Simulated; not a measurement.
# MgCl3, HSE06: a self-consistent calculation at fixed positions

Program: an electronic-structure code (development build), plane waves with its own PAW datasets. The cell is a known structure type with other elements put in, at an estimated volume. It was generated, and needn't be a real material.

## Input

Lengths are in Å, energies in eV and positions fractional. Keys for the starting density, mixing and convergence are left out.

```yaml
crystal:
  lattice:
    - [5.206948, 0.0, 0.0]
    - [0.0, 5.206948, 0.0]
    - [0.0, 0.0, 5.206948]
  atoms:
    - { symbol: Mg, position: [0.0, 0.0, 0.0] }
    - { symbol: Cl, position: [0.5, 0.0, 0.0] }
    - { symbol: Cl, position: [0.0, 0.5, 0.0] }
    - { symbol: Cl, position: [0.0, 0.0, 0.5] }
kpoints:
  mp_grid: { grid: [2, 2, 2], shift: [0, 0, 0] }
magnetization:
  spin_polarized: false
scf:
  occupations: { method: fermi_dirac }
hamiltonian:
  pseudopotentials: { kind: paw }
  xc: hse06
basis:
  ecutwfc: 420
```

## Result

The hybrid ran on the mesh above. Its free energy and density were then corrected to a 4×4×4 mesh, by adding the change that a PBE run showed between the two meshes.

- Free energy: -5168.1849 eV per cell, -1292.0462 eV per atom (its zero depends on the PAW datasets)
- Valence electrons: 31
- k-points at the start of the run: 4
- Spin: not polarised

Electrons near each atom are the smooth valence density's integral over a sphere (radii in Å: Mg 1.40, Cl 1.28). The spheres may overlap, only waves up to 11 Å⁻¹ are summed, and the values aren't ionic charges.

| Atom | Electrons |
|---|---|
| Mg 1 | 8.71 |
| Cl 2 | 6.10 |
| Cl 3 | 6.10 |
| Cl 4 | 6.10 |

Long-wave Fourier components of the smooth valence density, as its integral over the cell times exp(-iG·r), in electrons:

| h k l | d, Å | Re | Im |
|---|---|---|---|
| 0 0 1 | 5.207 | 13.9 | 0.00 |
| 0 1 0 | 5.207 | 13.9 | 0.00 |
| 1 0 0 | 5.207 | 13.9 | 0.00 |
| 0 1 1 | 3.682 | 3.10 | 0.00 |
| 0 1 -1 | 3.682 | 3.10 | 0.00 |
| 1 0 1 | 3.682 | 3.10 | 0.00 |
| 1 0 -1 | 3.682 | 3.10 | 0.00 |
| 1 1 0 | 3.682 | 3.10 | 0.00 |
| 1 -1 0 | 3.682 | 3.10 | 0.00 |
| 1 1 1 | 3.006 | -3.44 | 0.00 |
| 1 1 -1 | 3.006 | -3.44 | 0.00 |
| 1 -1 1 | 3.006 | -3.44 | 0.00 |
| 1 -1 -1 | 3.006 | -3.44 | 0.00 |
| 0 0 2 | 2.603 | 14.9 | 0.00 |

This state isn't known to be the ground state.
